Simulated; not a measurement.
# Nb4Ni4Ge4, PBE: a self-consistent calculation at fixed positions

Program: an electronic-structure code (development build), plane waves with its own PAW datasets. The cell is disordered. It was generated, and needn't be a real material.

## Input

Lengths are in Å, energies in eV and positions fractional. Keys for the starting density, mixing and convergence are left out.

```yaml
crystal:
  lattice:
    - [5.11596, 0.070168, 0.589384]
    - [0.378317, 6.010455, 0.211729]
    - [-0.256508, 0.009234, 6.019588]
  atoms:
    - { symbol: Nb, position: [0.231838, 0.000272, 0.666175] }
    - { symbol: Nb, position: [0.176396, 0.454298, 0.945472] }
    - { symbol: Nb, position: [0.092656, 0.473585, 0.484894] }
    - { symbol: Nb, position: [0.691246, 0.563851, 0.195755] }
    - { symbol: Ni, position: [0.896669, 0.895617, 0.987577] }
    - { symbol: Ni, position: [0.891089, 0.159702, 0.271173] }
    - { symbol: Ni, position: [0.780935, 0.859632, 0.594597] }
    - { symbol: Ni, position: [0.240931, 0.780433, 0.204136] }
    - { symbol: Ge, position: [0.590208, 0.165254, 0.872276] }
    - { symbol: Ge, position: [0.708514, 0.520846, 0.777624] }
    - { symbol: Ge, position: [0.557718, 0.303709, 0.518248] }
    - { symbol: Ge, position: [0.345849, 0.142075, 0.251931] }
kpoints:
  mp_grid: { grid: [4, 3, 3], shift: [0.5, 0.5, 0.0] }
magnetization:
  spin_polarized: false
scf:
  occupations: { method: fermi_dirac }
  lower_state_search: "off"
hamiltonian:
  pseudopotentials: { kind: paw }
  xc: pbe
basis:
  ecutwfc: 420
```

## Result

- Free energy: -58743.5752 eV per cell, -4895.2979 eV per atom (its zero depends on the PAW datasets)
- Energy extrapolated to zero smearing: -58743.4122 eV per cell
- Valence electrons: 180
- k-points at the start of the run: 18
- Spin: not polarised

Electrons near each atom are the smooth valence density's integral over a sphere (radii in Å: Nb 1.40, Ni 1.38, Ge 1.40). The spheres may overlap, only waves up to 11 Å⁻¹ are summed, and the values aren't ionic charges.

| Atom | Electrons |
|---|---|
| Nb 1 | 11.33 |
| Nb 2 | 11.41 |
| Nb 3 | 11.59 |
| Nb 4 | 11.52 |
| Ni 5 | 17.87 |
| Ni 6 | 17.90 |
| Ni 7 | 17.68 |
| Ni 8 | 17.82 |
| Ge 9 | 13.55 |
| Ge 10 | 13.63 |
| Ge 11 | 13.86 |
| Ge 12 | 13.44 |

Long-wave Fourier components of the smooth valence density, as the integral over the cell of the density times exp(-iG·r), in electrons:

| h k l | d, Å | Re | Im |
|---|---|---|---|
| 0 0 1 | 6.007 | 1.18 | -9.86 |
| 0 1 0 | 6.004 | 13.2 | -6.02 |
| 1 0 0 | 5.121 | 8.75 | 16.9 |
| 0 1 1 | 4.308 | -0.90 | 4.83 |
| 0 1 -1 | 4.188 | 6.58 | 15.4 |
| 1 1 0 | 4.055 | 8.32 | 19.9 |
| 1 0 1 | 4.038 | -14.6 | -12.0 |
| 1 0 -1 | 3.770 | 27.6 | 7.72 |
| 1 -1 0 | 3.755 | 8.37 | -18.3 |
| 1 1 1 | 3.483 | -5.85 | -14.0 |
| 1 1 -1 | 3.251 | 23.6 | 24.8 |
| 1 -1 1 | 3.233 | 10.3 | 13.9 |
| 1 -1 -1 | 3.137 | -10.0 | -12.7 |
| 0 0 2 | 3.003 | -12.4 | -7.91 |

This state isn't known to be the ground state. Spin polarisation was switched off, and a magnetic state may lie much lower.
